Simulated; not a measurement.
# Se4I4As4, PBE with spin-orbit coupling: a self-consistent calculation at fixed positions

Program: an electronic-structure code (development build), plane waves with its own PAW datasets. The cell is strained, with displaced atoms. It was generated, and needn't be a real material.

## Input

Lengths are in Å, energies in eV and positions fractional. Keys for the starting density, mixing and convergence are left out.

```yaml
crystal:
  lattice:
    - [8.957881, 0.029033, -0.033782]
    - [0.01376, 4.209401, -0.002273]
    - [-0.705887, -0.00746, 9.830811]
  atoms:
    - { symbol: Se, position: [0.098483, 0.033352, 0.185075] }
    - { symbol: Se, position: [0.401064, 0.53978, 0.315318] }
    - { symbol: Se, position: [0.906037, 0.959318, 0.815944] }
    - { symbol: Se, position: [0.596263, 0.467725, 0.678022] }
    - { symbol: I, position: [0.277849, 0.480756, 0.914517] }
    - { symbol: I, position: [0.224907, 0.97478, 0.585409] }
    - { symbol: I, position: [0.720711, 0.515441, 0.07823] }
    - { symbol: I, position: [0.775791, 0.007206, 0.413454] }
    - { symbol: As, position: [0.360465, 0.131028, 0.13731] }
    - { symbol: As, position: [0.140035, 0.645109, 0.362784] }
    - { symbol: As, position: [0.63503, 0.862156, 0.863176] }
    - { symbol: As, position: [0.855079, 0.368188, 0.636868] }
kpoints:
  mp_grid: { grid: [2, 4, 2], shift: [0.5, 0.0, 0.0] }
magnetization:
  noncollinear: true
  spin_orbit: true
scf:
  occupations: { method: fermi_dirac }
hamiltonian:
  pseudopotentials: { kind: paw_fr }
  xc: pbe
basis:
  ecutwfc: 420
```

## Result

- Free energy: -71367.6732 eV per cell, -5947.3061 eV per atom (its zero depends on the PAW datasets)
- Energy extrapolated to zero smearing: -71367.6728 eV per cell
- Valence electrons: 192
- k-points at the start of the run: 8
- Spin: spinor wavefunctions, with every site's spin moment under 0.01 μB

Electrons near each atom are the smooth valence density's integral over a sphere (radii in Å: Se 1.40, I 1.40, As 1.40). The spheres may overlap, only waves up to 11 Å⁻¹ are summed, and the values aren't ionic charges.

| Atom | Electrons |
|---|---|
| Se 1 | 14.98 |
| Se 2 | 14.96 |
| Se 3 | 14.91 |
| Se 4 | 14.98 |
| I 5 | 15.04 |
| I 6 | 15.05 |
| I 7 | 15.06 |
| I 8 | 15.04 |
| As 9 | 13.83 |
| As 10 | 13.89 |
| As 11 | 13.81 |
| As 12 | 13.84 |

Long-wave Fourier components of the smooth valence density, as its integral over the cell times exp(-iG·r), in electrons:

| h k l | d, Å | Re | Im |
|---|---|---|---|
| 0 0 1 | 9.828 | -0.17 | 0.19 |
| 1 0 0 | 8.932 | -1.17 | -0.59 |
| 1 0 -1 | 6.873 | 20.6 | 0.00 |
| 1 0 1 | 6.375 | -43.5 | -0.56 |
| 0 0 2 | 4.914 | -16.6 | 0.13 |
| 2 0 0 | 4.466 | -40.1 | -0.49 |
| 1 0 -2 | 4.449 | -1.36 | 0.79 |
| 0 1 0 | 4.209 | 0.40 | 3.27 |
| 2 0 -1 | 4.187 | 1.10 | -0.42 |
| 1 0 2 | 4.175 | -0.82 | 2.73 |
| 2 0 1 | 3.955 | 0.83 | 0.42 |
| 0 1 -1 | 3.871 | -2.60 | 0.06 |
| 0 1 1 | 3.868 | -2.29 | -2.95 |
| 1 1 0 | 3.817 | 29.0 | -0.73 |

This state isn't known to be the ground state.
